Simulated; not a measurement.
# Zr2S2Ge2, PBE with spin-orbit coupling: a self-consistent calculation at fixed positions

Program: an electronic-structure code (development build), plane waves with its own PAW datasets. The cell is strained, with displaced atoms. It was generated, and needn't be a real material.

## Input

Lengths are in Å, energies in eV and positions fractional. Keys for the starting density, mixing and convergence are left out.

```yaml
crystal:
  lattice:
    - [3.672731, -0.002079, -0.025872]
    - [-0.002079, 3.617475, -0.017117]
    - [-0.057216, -0.037854, 7.771202]
  atoms:
    - { symbol: Zr, position: [0.011139, 0.444367, 0.29842] }
    - { symbol: Zr, position: [0.501, 0.081458, 0.69447] }
    - { symbol: S, position: [0.00138, 0.489655, 0.601967] }
    - { symbol: S, position: [0.527985, 0.037462, 0.367111] }
    - { symbol: Ge, position: [0.987083, 0.031842, 0.993998] }
    - { symbol: Ge, position: [0.453866, 0.526405, 0.017115] }
kpoints:
  mp_grid: { grid: [5, 5, 3], shift: [0.5, 0.0, 0.0] }
magnetization:
  noncollinear: true
  spin_orbit: true
scf:
  occupations: { method: fermi_dirac }
hamiltonian:
  pseudopotentials: { kind: paw_fr }
  xc: pbe
basis:
  ecutwfc: 420
```

## Result

- Free energy: -18768.7814 eV per cell, -3128.1302 eV per atom (its zero depends on the PAW datasets)
- Energy extrapolated to zero smearing: -18768.7488 eV per cell
- Valence electrons: 64
- k-points at the start of the run: 38
- Spin: spinor wavefunctions, with every site's spin moment under 0.01 μB

Electrons near each atom are the smooth valence density's integral over a sphere (radii in Å: Zr 1.40, S 1.32, Ge 1.40). The spheres may overlap, only waves up to 11 Å⁻¹ are summed, and the values aren't ionic charges.

| Atom | Electrons |
|---|---|
| Zr 1 | 10.33 |
| Zr 2 | 10.11 |
| S 3 | 5.69 |
| S 4 | 5.67 |
| Ge 5 | 13.20 |
| Ge 6 | 13.20 |

Long-wave Fourier components of the smooth valence density, as its integral over the cell times exp(-iG·r), in electrons:

| h k l | d, Å | Re | Im |
|---|---|---|---|
| 0 0 1 | 7.770 | 11.5 | -1.84 |
| 0 0 2 | 3.885 | 10.3 | -1.89 |
| 1 0 0 | 3.672 | 0.50 | -2.08 |
| 0 1 0 | 3.617 | -0.69 | -7.46 |
| 1 0 -1 | 3.339 | 0.70 | 4.67 |
| 1 0 1 | 3.302 | -0.12 | -9.21 |
| 0 1 -1 | 3.292 | -0.36 | -6.55 |
| 0 1 1 | 3.267 | 1.03 | 10.7 |
| 1 0 -2 | 2.688 | 1.87 | -6.13 |
| 0 1 -2 | 2.660 | -0.33 | 1.98 |
| 1 0 2 | 2.650 | 0.24 | 3.00 |
| 0 1 2 | 2.635 | 0.07 | 4.03 |
| 0 0 3 | 2.590 | 27.3 | -0.58 |
| 1 -1 0 | 2.579 | 3.80 | 6.02 |

This state isn't known to be the ground state.
